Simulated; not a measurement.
# Si2C2, PBE0: a self-consistent calculation at fixed positions

Program: an electronic-structure code (development build), plane waves with its own PAW datasets. The cell is strained, with displaced atoms. It was generated, and needn't be a real material.

## Input

Lengths are in Å, energies in eV and positions fractional. Keys for the starting density, mixing and convergence are left out.

```yaml
crystal:
  lattice:
    - [-2.09087, 4.168901, 2.148647]
    - [2.041608, -0.030297, 2.159979]
    - [2.057235, 2.090595, -0.045924]
  atoms:
    - { symbol: Si, position: [0.995508, 0.985445, 0.010463] }
    - { symbol: Si, position: [0.493729, 0.509534, 0.990505] }
    - { symbol: C, position: [0.112396, 0.36362, 0.250891] }
    - { symbol: C, position: [0.628678, 0.884433, 0.248583] }
kpoints:
  mp_grid: { grid: [2, 5, 5], shift: [0, 0, 0] }
magnetization:
  spin_polarized: false
scf:
  occupations: { method: fermi_dirac, width: 0.1039 }
hamiltonian:
  pseudopotentials: { kind: paw }
  xc: pbe0
basis:
  ecutwfc: 420
```

## Result

The hybrid ran on the mesh above. Its free energy and density were then corrected to a 4×7×7 mesh, by adding the change that a PBE run showed between the two meshes.

- Free energy: -1775.6095 eV per cell, -443.9024 eV per atom (its zero depends on the PAW datasets)
- Valence electrons: 16
- k-points at the start of the run: 26
- Spin: not polarised

Electrons near each atom are the smooth valence density's integral over a sphere (radii in Å: Si 1.40, C 1.06). The spheres may overlap, only waves up to 11 Å⁻¹ are summed, and the values aren't ionic charges.

| Atom | Electrons |
|---|---|
| Si 1 | 5.11 |
| Si 2 | 4.82 |
| C 3 | 4.47 |
| C 4 | 4.46 |

Long-wave Fourier components of the smooth valence density, as its integral over the cell times exp(-iG·r), in electrons:

| h k l | d, Å | Re | Im |
|---|---|---|---|
| 1 0 0 | 4.873 | 0.24 | 0.24 |
| 0 1 0 | 2.610 | 0.20 | -0.11 |
| 1 0 1 | 2.549 | 0.16 | -0.21 |
| 0 1 1 | 2.481 | -0.17 | -0.17 |
| 0 0 1 | 2.468 | 1.05 | -4.15 |
| 1 -1 0 | 2.444 | 0.90 | 4.09 |
| 2 0 0 | 2.437 | 1.19 | -3.95 |
| 1 1 1 | 2.399 | 0.73 | 3.94 |
| 1 1 0 | 2.179 | -2.71 | -0.09 |
| 2 0 1 | 2.095 | -2.55 | -0.17 |
| 1 -1 -1 | 2.061 | -2.50 | -0.02 |
| 1 0 -1 | 1.966 | -0.08 | 0.13 |
| 2 1 1 | 1.927 | -0.29 | 0.28 |
| 2 -1 0 | 1.917 | -0.06 | 0.08 |

This state isn't known to be the ground state.
